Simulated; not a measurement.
# PbTiO3, a composed functional: a self-consistent calculation at fixed positions

Program: an electronic-structure code (development build), plane waves with its own PAW datasets. The cell matches entry 1011028 of the Crystallography Open Database, at 0.964 times its volume per atom.

## Input

Lengths are in Å, energies in eV and positions fractional. Keys for the starting density, mixing and convergence are left out.

```yaml
crystal:
  lattice:
    - [3.95121115, 0.0, 0.0]
    - [0.0, 4.15963754, 0.0]
    - [0.0, 0.0, 3.8277358]
  atoms:
    - { symbol: Pb, position: [0.0, 0.0, 0.0] }
    - { symbol: Ti, position: [0.5, 0.5, 0.5], spin: 1.0 }
    - { symbol: O, position: [0.5, 0.5, 0.0] }
    - { symbol: O, position: [0.5, 0.0, 0.5] }
    - { symbol: O, position: [0.0, 0.5, 0.5] }
kpoints:
  mp_grid: { grid: [3, 3, 3], shift: [0, 0, 0] }
magnetization:
  spin_polarized: true
scf:
  occupations: { method: methfessel_paxton, width: 0.0781 }
hamiltonian:
  pseudopotentials: { kind: paw }
  xc:
    exchange: pbe
    correlation: pbe
    exx: { coeff: 0.414, omega: 0.266 }
basis:
  ecutwfc: 420
```

## Result

The hybrid ran on the mesh above. Its free energy and density were then corrected to a 5×4×5 mesh, by adding the change that a PBE run showed between the two meshes.

- Free energy: -16116.3747 eV per cell, -3223.2749 eV per atom (its zero depends on the PAW datasets)
- Valence electrons: 44
- k-points at the start of the run: 8
- Spin: collinear, with every site's spin moment under 0.01 μB

Electrons near each atom are the smooth valence density's integral over a sphere (radii in Å: Pb 1.40, Ti 1.40, O 0.95). The spheres may overlap, only waves up to 11 Å⁻¹ are summed, and the values aren't ionic charges.

| Atom | Electrons |
|---|---|
| Pb 1 | 11.72 |
| Ti 2 | 11.65 |
| O 3 | 5.80 |
| O 4 | 5.70 |
| O 5 | 5.76 |

Long-wave Fourier components of the smooth valence density, as the integral over the cell of the density times exp(-iG·r), in electrons:

| h k l | d, Å | Re | Im |
|---|---|---|---|
| 0 1 0 | 4.160 | -4.30 | 0.00 |
| 1 0 0 | 3.951 | -4.29 | 0.00 |
| 0 0 1 | 3.828 | -4.28 | 0.00 |
| 1 1 0 | 2.865 | 9.45 | 0.00 |
| 1 -1 0 | 2.865 | 9.45 | 0.00 |
| 0 1 1 | 2.817 | 9.27 | 0.00 |
| 0 1 -1 | 2.817 | 9.27 | 0.00 |
| 1 0 1 | 2.749 | 9.02 | 0.00 |
| 1 0 -1 | 2.749 | 9.02 | 0.00 |
| 1 1 1 | 2.294 | 10.8 | 0.00 |
| 1 1 -1 | 2.294 | 10.8 | 0.00 |
| 1 -1 1 | 2.294 | 10.8 | 0.00 |
| 1 -1 -1 | 2.294 | 10.8 | 0.00 |
| 0 2 0 | 2.080 | 19.3 | 0.00 |

This state isn't known to be the ground state. A hybrid can settle in a wrong state on a partly filled d or f shell, so these values are doubtful.
